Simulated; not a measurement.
# SnMnF6, PBE: a self-consistent calculation at fixed positions

Program: an electronic-structure code (development build), plane waves with its own PAW datasets. The cell is strained, with displaced atoms. It was generated, and needn't be a real material.

## Input

Lengths are in Å, energies in eV and positions fractional. Keys for the starting density, mixing and convergence are left out.

```yaml
crystal:
  lattice:
    - [2.763876, 4.670115, 0.039029]
    - [-2.650904, 4.604891, -0.115637]
    - [0.097053, -3.130192, 4.61965]
  atoms:
    - { symbol: Sn, position: [0.969827, 0.013511, 0.011459] }
    - { symbol: Mn, position: [0.495225, 0.463817, 0.494012] }
    - { symbol: F, position: [0.412959, 0.77928, 0.234655] }
    - { symbol: F, position: [0.010742, 0.439714, 0.263564] }
    - { symbol: F, position: [0.80568, 0.040462, 0.262148] }
    - { symbol: F, position: [0.591295, 0.19567, 0.73962] }
    - { symbol: F, position: [0.95884, 0.59033, 0.732804] }
    - { symbol: F, position: [0.194175, 0.978928, 0.752012] }
kpoints:
  mp_grid: { grid: [4, 4, 4], shift: [0.5, 0.0, 0.5] }
magnetization:
  spin_polarized: false
scf:
  occupations: { method: fermi_dirac }
  lower_state_search: "off"
hamiltonian:
  pseudopotentials: { kind: paw }
  xc: pbe
basis:
  ecutwfc: 420
```

## Result

- Free energy: -14770.2566 eV per cell, -1846.2821 eV per atom (its zero depends on the PAW datasets)
- Energy extrapolated to zero smearing: -14770.0993 eV per cell
- Valence electrons: 71
- k-points at the start of the run: 32
- Spin: not polarised

Electrons near each atom are the smooth valence density's integral over a sphere (radii in Å: Sn 1.40, Mn 1.40, F 0.96). The spheres may overlap, only waves up to 11 Å⁻¹ are summed, and the values aren't ionic charges.

| Atom | Electrons |
|---|---|
| Sn 1 | 12.59 |
| Mn 2 | 13.59 |
| F 3 | 6.63 |
| F 4 | 6.67 |
| F 5 | 6.73 |
| F 6 | 6.69 |
| F 7 | 6.68 |
| F 8 | 6.63 |

Long-wave Fourier components of the smooth valence density, as its integral over the cell times exp(-iG·r), in electrons:

| h k l | d, Å | Re | Im |
|---|---|---|---|
| 0 0 1 | 4.588 | -3.35 | -1.14 |
| 1 0 0 | 4.525 | 3.94 | 2.82 |
| 1 1 -1 | 4.417 | 4.31 | -0.95 |
| 0 1 0 | 4.305 | 2.72 | -2.95 |
| 0 1 -1 | 3.945 | 17.7 | 1.35 |
| 1 0 -1 | 3.820 | 16.1 | 1.22 |
| 1 1 0 | 3.814 | 18.7 | 3.69 |
| 1 0 1 | 2.838 | 18.9 | 0.45 |
| 1 1 -2 | 2.787 | 18.5 | 3.56 |
| 2 1 -1 | 2.712 | 4.11 | 5.60 |
| 1 -1 0 | 2.703 | 2.56 | -0.67 |
| 0 1 1 | 2.686 | 20.2 | 3.50 |
| 1 2 -1 | 2.655 | 0.13 | 6.23 |
| 0 1 -2 | 2.428 | -7.02 | -1.82 |

This state isn't known to be the ground state.
